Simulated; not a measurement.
# F10Sb2, a composed functional: a self-consistent calculation at fixed positions

Program: an electronic-structure code (development build), plane waves with its own PAW datasets. The cell is a crystal's, with a point defect. It was generated, and needn't be a real material.

## Input

Lengths are in Å, energies in eV and positions fractional. Keys for the starting density, mixing and convergence are left out.

```yaml
crystal:
  lattice:
    - [2.918443, 5.049034, 0.052728]
    - [-2.857682, 5.013954, 0.048154]
    - [0.005084, 0.064734, 6.383314]
  atoms:
    - { symbol: F, position: [0.33076, 0.346094, 0.992418] }
    - { symbol: Sb, position: [0.666062, 0.662608, 0.483166] }
    - { symbol: F, position: [0.328967, 0.332095, 0.515326] }
    - { symbol: F, position: [0.657596, 0.674978, 0.020591] }
    - { symbol: F, position: [0.18558, 0.155241, 0.245988] }
    - { symbol: F, position: [0.837785, 0.323415, 0.738444] }
    - { symbol: F, position: [0.658389, 0.173584, 0.242321] }
    - { symbol: F, position: [0.825222, 0.840603, 0.75237] }
    - { symbol: F, position: [0.16076, 0.677117, 0.243011] }
    - { symbol: F, position: [0.333539, 0.830839, 0.752508] }
    - { symbol: Sb, position: [0.334413, 0.334804, 0.25802] }
    - { symbol: F, position: [0.65704, 0.666161, 0.751047] }
kpoints:
  mp_grid: { grid: [4, 4, 3], shift: [0.5, 0.0, 0.5] }
magnetization:
  spin_polarized: false
scf:
  occupations: { method: fermi_dirac, width: 0.1173 }
  lower_state_search: "off"
hamiltonian:
  pseudopotentials: { kind: paw }
  xc:
    exchange: { pbe: { weight: 1.0, kappa: 1.202, mu: 0.2633 } }
    correlation: pbesol
basis:
  ecutwfc: 420
```

## Result

- Free energy: -21210.6855 eV per cell, -1767.5571 eV per atom (its zero depends on the PAW datasets)
- Energy extrapolated to zero smearing: -21210.5427 eV per cell
- Valence electrons: 100
- k-points at the start of the run: 24
- Spin: not polarised

Electrons near each atom are the smooth valence density's integral over a sphere (radii in Å: F 0.96, Sb 1.40). The spheres may overlap, only waves up to 11 Å⁻¹ are summed, and the values aren't ionic charges.

| Atom | Electrons |
|---|---|
| F 1 | 6.91 |
| Sb 2 | 13.37 |
| F 3 | 6.95 |
| F 4 | 6.59 |
| F 5 | 6.94 |
| F 6 | 6.56 |
| F 7 | 6.96 |
| F 8 | 6.55 |
| F 9 | 6.88 |
| F 10 | 6.56 |
| Sb 11 | 17.63 |
| F 12 | 6.94 |

Long-wave Fourier components of the smooth valence density, as the integral over the cell of the density times exp(-iG·r), in electrons:

| h k l | d, Å | Re | Im |
|---|---|---|---|
| 0 0 1 | 6.382 | -5.64 | -7.09 |
| 1 0 0 | 5.035 | -19.3 | -0.95 |
| 1 1 0 | 5.030 | -16.8 | 0.21 |
| 0 1 0 | 4.983 | -17.3 | 0.19 |
| 1 1 1 | 3.990 | 24.9 | 7.72 |
| 1 0 1 | 3.975 | -20.6 | -0.68 |
| 0 1 1 | 3.945 | -18.7 | 0.55 |
| 1 0 -1 | 3.932 | 24.1 | -7.08 |
| 1 1 -1 | 3.913 | -19.6 | 1.11 |
| 0 1 -1 | 3.911 | 24.1 | -5.04 |
| 0 0 2 | 3.191 | -22.5 | -1.03 |
| 2 1 0 | 2.916 | 27.9 | 1.43 |
| 1 -1 0 | 2.888 | 27.5 | 0.32 |
| 1 2 0 | 2.885 | 27.5 | -0.15 |

This state isn't known to be the ground state.
